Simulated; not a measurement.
# NaYbSe2, PBE: a self-consistent calculation at fixed positions

Program: an electronic-structure code (development build), plane waves with its own PAW datasets. The cell is disordered. It was generated, and needn't be a real material.

## Input

Lengths are in Å, energies in eV and positions fractional. Keys for the starting density, mixing and convergence are left out.

```yaml
crystal:
  lattice:
    - [4.394703, 0.401641, -0.76643]
    - [0.840899, 4.610671, -0.124327]
    - [-1.008191, 0.745628, 5.383231]
  atoms:
    - { symbol: Na, position: [0.886972, 0.565926, 0.781481] }
    - { symbol: Yb, position: [0.418701, 0.856458, 0.162005] }
    - { symbol: Se, position: [0.447582, 0.205821, 0.672456] }
    - { symbol: Se, position: [0.883156, 0.220385, 0.331712] }
kpoints:
  mp_grid: { grid: [5, 4, 4], shift: [0.0, 0.5, 0.0] }
magnetization:
  spin_polarized: false
scf:
  occupations: { method: fermi_dirac }
  lower_state_search: "off"
hamiltonian:
  pseudopotentials: { kind: paw }
  xc: pbe
basis:
  ecutwfc: 420
```

## Result

- Free energy: -26222.4723 eV per cell, -6555.6181 eV per atom (its zero depends on the PAW datasets)
- Energy extrapolated to zero smearing: -26222.4199 eV per cell
- Valence electrons: 65
- k-points at the start of the run: 40
- Spin: not polarised

Electrons near each atom are the smooth valence density's integral over a sphere (radii in Å: Na 1.40, Yb 1.40, Se 1.40). The spheres may overlap, only waves up to 11 Å⁻¹ are summed, and the values aren't ionic charges.

| Atom | Electrons |
|---|---|
| Na 1 | 8.31 |
| Yb 2 | 21.99 |
| Se 3 | 14.98 |
| Se 4 | 15.02 |

Long-wave Fourier components of the smooth valence density, as its integral over the cell times exp(-iG·r), in electrons:

| h k l | d, Å | Re | Im |
|---|---|---|---|
| 0 0 1 | 5.125 | -0.97 | -9.57 |
| 0 1 0 | 4.442 | 11.4 | -7.51 |
| 1 0 0 | 4.012 | -13.6 | 0.05 |
| 1 0 -1 | 3.940 | -5.07 | -6.69 |
| 0 1 1 | 3.704 | 11.3 | 4.39 |
| 1 1 0 | 3.585 | -6.90 | -17.3 |
| 1 1 -1 | 3.229 | 22.6 | 7.46 |
| 0 1 -1 | 3.092 | -6.62 | 31.7 |
| 1 -1 -1 | 2.729 | -32.9 | -12.1 |
| 1 1 1 | 2.714 | -27.8 | -25.5 |
| 1 0 1 | 2.712 | -7.01 | -3.85 |
| 1 0 -2 | 2.646 | 19.6 | -29.9 |
| 1 -1 0 | 2.601 | -21.2 | -1.30 |
| 0 0 2 | 2.563 | -23.1 | -10.7 |

This state isn't known to be the ground state.
